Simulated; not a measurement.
# O2Hg2, a composed functional: a self-consistent calculation at fixed positions

Program: an electronic-structure code (development build), plane waves with its own PAW datasets. The cell is strained, with displaced atoms. It was generated, and needn't be a real material.

## Input

Lengths are in Å, energies in eV and positions fractional. Keys for the starting density, mixing and convergence are left out.

```yaml
crystal:
  lattice:
    - [-0.008675, -0.020494, 3.47976]
    - [4.97119, -2.711727, 1.74372]
    - [1.679384, 2.741452, -1.760012]
  atoms:
    - { symbol: O, position: [0.680144, 0.241671, 0.242298] }
    - { symbol: O, position: [0.675049, 0.749345, 0.765051] }
    - { symbol: Hg, position: [0.99968, 0.991535, 0.998541] }
    - { symbol: Hg, position: [0.995441, 0.50371, 0.49718] }
kpoints:
  mp_grid: { grid: [4, 2, 4], shift: [0, 0, 0] }
magnetization:
  spin_polarized: false
scf:
  occupations: { method: cold, width: 0.0346 }
hamiltonian:
  pseudopotentials: { kind: paw }
  xc: { exchange: pbesol, correlation: pbesol, exx: { coeff: 0.066 } }
basis:
  ecutwfc: 420
```

## Result

The hybrid ran on the mesh above. Its free energy and density were then corrected to a 6×3×6 mesh, by adding the change that a PBEsol run showed between the two meshes.

- Free energy: -28474.4072 eV per cell, -7118.6018 eV per atom (its zero depends on the PAW datasets)
- Valence electrons: 52
- k-points at the start of the run: 20
- Spin: not polarised

Electrons near each atom are the smooth valence density's integral over a sphere (radii in Å: O 0.95, Hg 1.40). The spheres may overlap, only waves up to 11 Å⁻¹ are summed, and the values aren't ionic charges.

| Atom | Electrons |
|---|---|
| O 1 | 5.59 |
| O 2 | 5.61 |
| Hg 3 | 18.81 |
| Hg 4 | 18.66 |

Long-wave Fourier components of the smooth valence density, as its integral over the cell times exp(-iG·r), in electrons:

| h k l | d, Å | Re | Im |
|---|---|---|---|
| 0 1 0 | 5.654 | 0.25 | 1.31 |
| 0 0 1 | 3.199 | 0.65 | -0.13 |
| 1 0 -1 | 2.983 | -0.36 | 0.45 |
| 1 1 0 | 2.956 | -0.05 | 0.67 |
| 1 1 -1 | 2.948 | 20.3 | 8.04 |
| 1 0 0 | 2.917 | 20.5 | 8.15 |
| 0 1 1 | 2.849 | 15.3 | 0.64 |
| 0 2 0 | 2.827 | 15.1 | 0.22 |
| 0 1 -1 | 2.724 | 31.0 | 0.45 |
| 1 -1 -1 | 2.410 | 23.5 | -6.91 |
| 1 2 0 | 2.398 | 23.7 | -5.53 |
| 1 2 -1 | 2.355 | 0.10 | 1.07 |
| 1 -1 0 | 2.336 | -0.12 | -0.75 |
| 0 2 1 | 2.176 | -0.85 | 1.27 |

This state isn't known to be the ground state.
